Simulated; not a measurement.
# Cr2O4Cu2, PBE +U: a self-consistent calculation at fixed positions

Program: an electronic-structure code (development build), plane waves with its own PAW datasets. The cell is a known structure type with other elements put in, at an estimated volume. It was generated, and needn't be a real material.

## Input

Lengths are in Å, energies in eV and positions fractional. Keys for the starting density, mixing and convergence are left out.

```yaml
crystal:
  lattice:
    - [0.68530298, -2.73842384, 0.0]
    - [5.81390644, 0.0, 0.0]
    - [5.12860346, -0.17150826, 4.83804609]
  atoms:
    - { symbol: Cr, position: [0.25, 0.25, 0.25] }
    - { symbol: Cr, position: [0.75, 0.75, 0.75] }
    - { symbol: O, position: [0.32, 0.8, 0.56] }
    - { symbol: O, position: [0.82, 0.3, 0.06] }
    - { symbol: O, position: [0.18, 0.7, 0.94] }
    - { symbol: O, position: [0.68, 0.2, 0.44] }
    - { symbol: Cu, position: [0.0, 0.0, 0.0] }
    - { symbol: Cu, position: [0.5, 0.5, 0.5] }
kpoints:
  mp_grid: { grid: [7, 5, 4], shift: [0.5, 0.0, 0.0] }
magnetization:
  spin_polarized: true
scf:
  occupations: { method: fermi_dirac, width: 0.0437 }
hamiltonian:
  pseudopotentials: { kind: paw }
  xc: pbe
  hubbard:
    projectors: atomic
    sites:
      - { species: Cr, l: d, u_eff: 6.46 }
      - { species: Cu, l: d, u_eff: 6.29 }
basis:
  ecutwfc: 420
```

## Result

- Free energy: -22261.1342 eV per cell, -2782.6418 eV per atom (its zero depends on the PAW datasets)
- Energy extrapolated to zero smearing: -22261.1341 eV per cell
- Valence electrons: 90
- k-points at the start of the run: 71 (the crystal's symmetry wasn't imposed)
- Spin: collinear
- Total spin moment of the cell: about 6.0 μB

Electrons near each atom are the smooth valence density's integral over a sphere (radii in Å: Cr 1.40, O 0.95, Cu 1.40). The spheres may overlap, only waves up to 11 Å⁻¹ are summed, and the values aren't ionic charges. The spin moments are the program's own, from other spheres that don't overlap.

| Atom | Electrons | Spin moment, μB |
|---|---|---|
| Cr 1 | 16.25 | 2.24 |
| Cr 2 | 16.25 | 2.24 |
| O 3 | 5.97 | -0.03 |
| O 4 | 5.97 | -0.03 |
| O 5 | 5.97 | -0.03 |
| O 6 | 5.97 | -0.03 |
| Cu 7 | 18.49 | 0.03 |
| Cu 8 | 18.49 | 0.03 |

Long-wave Fourier components of the smooth valence density, as its integral over the cell times exp(-iG·r), in electrons:

| h k l | d, Å | Re | Im |
|---|---|---|---|
| 0 1 1 | 5.581 | -3.69 | 0.00 |
| 0 2 2 | 2.790 | 42.8 | 0.00 |
| 1 0 1 | 2.419 | 21.1 | 0.00 |
| 1 1 0 | 2.419 | 21.1 | 0.00 |
| 0 0 2 | 2.419 | 21.1 | 0.00 |
| 1 1 2 | 2.347 | 42.1 | 0.00 |
| 1 0 -1 | 2.347 | 42.1 | 0.00 |
| 0 1 -1 | 2.347 | 42.1 | 0.00 |
| 1 -1 0 | 2.111 | 24.9 | 0.00 |
| 1 2 1 | 2.111 | 24.9 | 0.00 |
| 0 1 3 | 2.111 | 24.9 | 0.00 |
| 1 2 3 | 1.974 | -0.24 | 0.00 |
| 1 -1 -2 | 1.974 | -0.24 | 0.00 |
| 0 2 0 | 1.974 | -0.24 | 0.00 |

This state isn't known to be the ground state.
